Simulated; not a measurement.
# Mn4As2, a composed functional: a self-consistent calculation at fixed positions

Program: an electronic-structure code (development build), plane waves with its own PAW datasets. The cell is strained, with displaced atoms. It was generated, and needn't be a real material.

## Input

Lengths are in Å, energies in eV and positions fractional. Keys for the starting density, mixing and convergence are left out.

```yaml
crystal:
  lattice:
    - [3.844713, 0.044905, 0.055542]
    - [0.044905, 3.846767, 0.090294]
    - [0.092516, 0.150402, 6.01362]
  atoms:
    - { symbol: Mn, position: [0.021852, 0.980551, 0.95832], spin: 4.5 }
    - { symbol: Mn, position: [0.48108, 0.539923, 0.015892], spin: -4.5 }
    - { symbol: Mn, position: [0.550022, 0.102078, 0.620568], spin: 4.5 }
    - { symbol: Mn, position: [0.052696, 0.550383, 0.310357], spin: -4.5 }
    - { symbol: As, position: [0.524776, 0.081737, 0.274715] }
    - { symbol: As, position: [0.961152, 0.563537, 0.732345] }
kpoints:
  mp_grid: { grid: [5, 5, 3], shift: [0, 0, 0] }
magnetization:
  spin_polarized: true
scf:
  occupations: { method: fermi_dirac }
hamiltonian:
  pseudopotentials: { kind: paw }
  xc: { exchange: pbesol, correlation: pbesol, exx: { coeff: 0.351 } }
basis:
  ecutwfc: 420
```

## Result

- Free energy: -25183.4223 eV per cell, -4197.2370 eV per atom (its zero depends on the PAW datasets)
- Energy extrapolated to zero smearing: -25183.4197 eV per cell
- Valence electrons: 90
- k-points at the start of the run: 38
- Spin: collinear
- Total spin moment of the cell: about 0.1 μB

Electrons near each atom are the smooth valence density's integral over a sphere (radii in Å: Mn 1.40, As 1.40). The spheres may overlap, only waves up to 11 Å⁻¹ are summed, and the values aren't ionic charges. The spin moments are the program's own, from other spheres that don't overlap.

| Atom | Electrons | Spin moment, μB |
|---|---|---|
| Mn 1 | 14.76 | 3.50 |
| Mn 2 | 14.80 | -3.48 |
| Mn 3 | 14.53 | 3.75 |
| Mn 4 | 14.34 | -4.02 |
| As 5 | 14.80 | -0.01 |
| As 6 | 14.67 | -0.01 |

Long-wave Fourier components of the smooth valence density, as its integral over the cell times exp(-iG·r), in electrons:

| h k l | d, Å | Re | Im |
|---|---|---|---|
| 0 0 1 | 6.007 | 8.17 | -1.06 |
| 1 0 0 | 3.843 | -0.32 | 1.37 |
| 0 1 0 | 3.843 | -2.11 | -0.15 |
| 0 1 1 | 3.310 | -4.82 | 8.46 |
| 1 0 1 | 3.280 | -2.47 | 3.53 |
| 1 0 -1 | 3.195 | 10.1 | -12.3 |
| 0 1 -1 | 3.169 | -1.20 | 7.16 |
| 0 0 2 | 3.003 | -7.22 | 0.80 |
| 1 1 0 | 2.748 | -10.7 | 20.0 |
| 1 -1 0 | 2.687 | -16.7 | -10.8 |
| 1 1 1 | 2.553 | 31.1 | -7.05 |
| 1 -1 -1 | 2.465 | 23.2 | -0.94 |
| 1 1 -1 | 2.448 | 22.2 | -12.4 |
| 1 -1 1 | 2.441 | 33.5 | 9.18 |

This state isn't known to be the ground state.
